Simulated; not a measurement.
# Mg2Ba2Si2, a composed functional: a self-consistent calculation at fixed positions

Program: an electronic-structure code (development build), plane waves with its own PAW datasets. The cell matches entry 9008329 of the Crystallography Open Database, at 0.993 times its volume per atom.

## Input

Lengths are in Å, energies in eV and positions fractional. Keys for the starting density, mixing and convergence are left out.

```yaml
crystal:
  lattice:
    - [4.599096, 0.0, 0.0]
    - [0.0, 4.599096, 0.0]
    - [0.0, 0.0, 7.851386]
  atoms:
    - { symbol: Mg, position: [0.0, 0.0, 0.0] }
    - { symbol: Mg, position: [0.5, 0.5, 0.0] }
    - { symbol: Ba, position: [0.5, 0.0, 0.661] }
    - { symbol: Ba, position: [0.0, 0.5, 0.339] }
    - { symbol: Si, position: [0.5, 0.0, 0.206] }
    - { symbol: Si, position: [0.0, 0.5, 0.794] }
kpoints:
  mp_grid: { grid: [4, 4, 3], shift: [0.5, 0.5, 0.0] }
magnetization:
  spin_polarized: false
scf:
  occupations: { method: cold, width: 0.0529 }
  lower_state_search: "off"
hamiltonian:
  pseudopotentials: { kind: paw }
  xc: { exchange: r2scan, correlation: pbe }
basis:
  ecutwfc: 500
```

## Result

- Free energy: -17062.1281 eV per cell, -2843.6880 eV per atom (its zero depends on the PAW datasets)
- Energy extrapolated to zero smearing: -17062.1281 eV per cell
- Valence electrons: 48
- k-points at the start of the run: 6
- Spin: not polarised

Electrons near each atom are the smooth valence density's integral over a sphere (radii in Å: Mg 1.40, Ba 1.40, Si 1.40). The spheres may overlap, only waves up to 11 Å⁻¹ are summed, and the values aren't ionic charges.

| Atom | Electrons |
|---|---|
| Mg 1 | 8.94 |
| Mg 2 | 8.94 |
| Ba 3 | 7.39 |
| Ba 4 | 7.39 |
| Si 5 | 3.23 |
| Si 6 | 3.23 |

Long-wave Fourier components of the smooth valence density, as its integral over the cell times exp(-iG·r), in electrons:

| h k l | d, Å | Re | Im |
|---|---|---|---|
| 0 0 1 | 7.851 | 11.8 | 0.00 |
| 0 1 1 | 3.968 | 0.00 | 4.58 |
| 0 1 -1 | 3.968 | 0.00 | -4.58 |
| 1 0 1 | 3.968 | 0.00 | -4.58 |
| 1 0 -1 | 3.968 | 0.00 | 4.58 |
| 0 0 2 | 3.926 | 7.55 | 0.00 |
| 1 1 0 | 3.252 | 4.04 | 0.00 |
| 1 -1 0 | 3.252 | 4.04 | 0.00 |
| 1 1 1 | 3.005 | 17.4 | 0.00 |
| 1 1 -1 | 3.005 | 17.4 | 0.00 |
| 1 -1 1 | 3.005 | 17.4 | 0.00 |
| 1 -1 -1 | 3.005 | 17.4 | 0.00 |
| 0 1 2 | 2.986 | 0.00 | -7.21 |
| 0 1 -2 | 2.986 | 0.00 | 7.21 |

This state isn't known to be the ground state.
